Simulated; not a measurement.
# BrYGa4Bi2, r2SCAN: a self-consistent calculation at fixed positions

Program: an electronic-structure code (development build), plane waves with its own PAW datasets. The cell is a known structure type with other elements put in, at an estimated volume. It was generated, and needn't be a real material.

## Input

Lengths are in Å, energies in eV and positions fractional. Keys for the starting density, mixing and convergence are left out.

```yaml
crystal:
  lattice:
    - [4.144255, 0.0, 0.0]
    - [0.0, 4.144255, 0.0]
    - [0.0, 0.0, 9.797071]
  atoms:
    - { symbol: Br, position: [0.0, 0.0, 0.5] }
    - { symbol: "Y", position: [0.0, 0.0, 0.0] }
    - { symbol: Ga, position: [0.5, 0.0, 0.85] }
    - { symbol: Ga, position: [0.0, 0.5, 0.85] }
    - { symbol: Ga, position: [0.5, 0.0, 0.15] }
    - { symbol: Ga, position: [0.0, 0.5, 0.15] }
    - { symbol: Bi, position: [0.5, 0.5, 0.728] }
    - { symbol: Bi, position: [0.5, 0.5, 0.272] }
kpoints:
  mp_grid: { grid: [4, 4, 2], shift: [0.0, 0.0, 0.0] }
magnetization:
  spin_polarized: false
scf:
  occupations: { method: fermi_dirac }
  lower_state_search: "off"
hamiltonian:
  pseudopotentials: { kind: paw }
  xc: r2scan
basis:
  ecutwfc: 500
```

## Result

- Free energy: -46626.2954 eV per cell, -5828.2869 eV per atom (its zero depends on the PAW datasets)
- Energy extrapolated to zero smearing: -46626.2226 eV per cell
- Valence electrons: 100
- k-points at the start of the run: 12
- Spin: not polarised

Electrons near each atom are the smooth valence density's integral over a sphere (radii in Å: Br 1.40, Y 1.40, Ga 1.40, Bi 1.40). The spheres may overlap, only waves up to 11 Å⁻¹ are summed, and the values aren't ionic charges.

| Atom | Electrons |
|---|---|
| Br 1 | 6.00 |
| Y 2 | 9.82 |
| Ga 3 | 12.70 |
| Ga 4 | 12.70 |
| Ga 5 | 12.70 |
| Ga 6 | 12.70 |
| Bi 7 | 13.25 |
| Bi 8 | 13.25 |

Long-wave Fourier components of the smooth valence density, as its integral over the cell times exp(-iG·r), in electrons:

| h k l | d, Å | Re | Im |
|---|---|---|---|
| 0 0 1 | 9.797 | 29.0 | 0.00 |
| 0 0 2 | 4.899 | -22.3 | 0.00 |
| 0 1 0 | 4.144 | -8.90 | 0.00 |
| 1 0 0 | 4.144 | -8.90 | 0.00 |
| 0 1 1 | 3.817 | 5.34 | 0.00 |
| 0 1 -1 | 3.817 | 5.34 | 0.00 |
| 1 0 1 | 3.817 | 5.34 | 0.00 |
| 1 0 -1 | 3.817 | 5.34 | 0.00 |
| 0 0 3 | 3.266 | -26.9 | 0.00 |
| 0 1 2 | 3.164 | 24.8 | 0.00 |
| 0 1 -2 | 3.164 | 24.8 | 0.00 |
| 1 0 2 | 3.164 | 24.8 | 0.00 |
| 1 0 -2 | 3.164 | 24.8 | 0.00 |
| 1 1 0 | 2.930 | -12.6 | 0.00 |

This state isn't known to be the ground state.
